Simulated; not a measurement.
# N2Ti2I2, r2SCAN0: a self-consistent calculation at fixed positions

Program: an electronic-structure code (development build), plane waves with its own PAW datasets. The cell is strained, with displaced atoms. It was generated, and needn't be a real material.

## Input

Lengths are in Å, energies in eV and positions fractional. Keys for the starting density, mixing and convergence are left out.

```yaml
crystal:
  lattice:
    - [3.925496, -0.009208, 0.038761]
    - [-0.008212, 3.518452, -0.026792]
    - [0.088076, -0.068257, 9.049892]
  atoms:
    - { symbol: "N", position: [0.009224, 0.995011, 0.969788], spin: 0.0 }
    - { symbol: "N", position: [0.492999, 0.513298, 0.033025], spin: 0.0 }
    - { symbol: Ti, position: [0.993875, 0.515316, 0.079627], spin: 1.0 }
    - { symbol: Ti, position: [0.507471, 0.992566, 0.917927], spin: 1.0 }
    - { symbol: I, position: [0.011684, 0.012211, 0.317706], spin: 0.0 }
    - { symbol: I, position: [0.501321, 0.503681, 0.68705], spin: 0.0 }
kpoints:
  mp_grid: { grid: [3, 3, 1], shift: [0, 0, 0] }
magnetization:
  spin_polarized: true
scf:
  occupations: { method: methfessel_paxton, width: 0.0278 }
hamiltonian:
  pseudopotentials: { kind: paw }
  xc: r2scan0
basis:
  ecutwfc: 500
```

## Result

The hybrid ran on the mesh above. Its free energy and density were then corrected to a 5×5×2 mesh, by adding the change that an r2SCAN run showed between the two meshes.

- Free energy: -20839.4772 eV per cell, -3473.2462 eV per atom (its zero depends on the PAW datasets)
- Valence electrons: 68
- k-points at the start of the run: 5
- Spin: collinear, with every site's spin moment under 0.01 μB

Electrons near each atom are the smooth valence density's integral over a sphere (radii in Å: N 1.02, Ti 1.40, I 1.40). The spheres may overlap, only waves up to 11 Å⁻¹ are summed, and the values aren't ionic charges.

| Atom | Electrons |
|---|---|
| N 1 | 5.06 |
| N 2 | 5.05 |
| Ti 3 | 11.42 |
| Ti 4 | 11.39 |
| I 5 | 15.18 |
| I 6 | 15.19 |

Long-wave Fourier components of the smooth valence density, as its integral over the cell times exp(-iG·r), in electrons:

| h k l | d, Å | Re | Im |
|---|---|---|---|
| 0 0 1 | 9.048 | 16.2 | 0.24 |
| 0 0 2 | 4.524 | -0.47 | 0.57 |
| 1 0 0 | 3.925 | -0.04 | -0.50 |
| 1 0 1 | 3.627 | -1.14 | -27.2 |
| 1 0 -1 | 3.575 | 0.66 | 27.9 |
| 0 1 0 | 3.518 | 0.02 | 1.01 |
| 0 1 -1 | 3.296 | 0.49 | 12.8 |
| 0 1 1 | 3.262 | -1.07 | -9.47 |
| 0 0 3 | 3.016 | 25.7 | -1.00 |
| 1 0 2 | 2.994 | 1.26 | 5.69 |
| 1 0 -2 | 2.936 | 0.13 | -4.71 |
| 0 1 -2 | 2.798 | -0.72 | -26.6 |
| 0 1 2 | 2.757 | 1.35 | 28.6 |
| 1 -1 0 | 2.626 | 11.4 | 0.03 |

This state isn't known to be the ground state. A hybrid can settle in a wrong state on a partly filled d or f shell, so these values are doubtful.
